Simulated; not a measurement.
# Na2Ge2Zn2, r2SCAN: a self-consistent calculation at fixed positions

Program: an electronic-structure code (development build), plane waves with its own PAW datasets. The cell is a known structure type with other elements put in, at an estimated volume. It was generated, and needn't be a real material.

## Input

Lengths are in Å, energies in eV and positions fractional. Keys for the starting density, mixing and convergence are left out.

```yaml
crystal:
  lattice:
    - [4.164039, 0.0, 0.0]
    - [0.0, 4.164039, 0.0]
    - [0.0, 0.0, 7.42707]
  atoms:
    - { symbol: Na, position: [0.25, 0.25, 0.618] }
    - { symbol: Na, position: [0.75, 0.75, 0.382] }
    - { symbol: Ge, position: [0.25, 0.25, 0.217] }
    - { symbol: Ge, position: [0.75, 0.75, 0.783] }
    - { symbol: Zn, position: [0.75, 0.25, 0.0] }
    - { symbol: Zn, position: [0.25, 0.75, 0.0] }
kpoints:
  mp_grid: { grid: [4, 4, 3], shift: [0.0, 0.0, 0.5] }
magnetization:
  spin_polarized: false
scf:
  occupations: { method: cold, width: 0.0689 }
  lower_state_search: "off"
hamiltonian:
  pseudopotentials: { kind: paw }
  xc: r2scan
basis:
  ecutwfc: 500
```

## Result

- Free energy: -18235.0838 eV per cell, -3039.1806 eV per atom (its zero depends on the PAW datasets)
- Energy extrapolated to zero smearing: -18235.0840 eV per cell
- Valence electrons: 70
- k-points at the start of the run: 12
- Spin: not polarised

Electrons near each atom are the smooth valence density's integral over a sphere (radii in Å: Na 1.40, Ge 1.40, Zn 1.40). The spheres may overlap, only waves up to 11 Å⁻¹ are summed, and the values aren't ionic charges.

| Atom | Electrons |
|---|---|
| Na 1 | 8.27 |
| Na 2 | 8.27 |
| Ge 3 | 12.91 |
| Ge 4 | 12.91 |
| Zn 5 | 11.28 |
| Zn 6 | 11.28 |

Long-wave Fourier components of the smooth valence density, as its integral over the cell times exp(-iG·r), in electrons:

| h k l | d, Å | Re | Im |
|---|---|---|---|
| 0 0 1 | 7.427 | 15.4 | 0.00 |
| 0 0 2 | 3.713 | 0.02 | 0.00 |
| 0 1 1 | 3.632 | -11.3 | 0.00 |
| 0 1 -1 | 3.632 | 11.3 | 0.00 |
| 1 0 1 | 3.632 | -11.3 | 0.00 |
| 1 0 -1 | 3.632 | 11.3 | 0.00 |
| 1 1 0 | 2.944 | -15.6 | 0.00 |
| 1 -1 0 | 2.944 | 15.6 | 0.00 |
| 0 1 2 | 2.772 | -20.2 | 0.00 |
| 0 1 -2 | 2.772 | 20.2 | 0.00 |
| 1 0 2 | 2.772 | -20.2 | 0.00 |
| 1 0 -2 | 2.772 | 20.2 | 0.00 |
| 1 1 1 | 2.737 | 21.7 | 0.00 |
| 1 1 -1 | 2.737 | 21.7 | 0.00 |

This state isn't known to be the ground state.
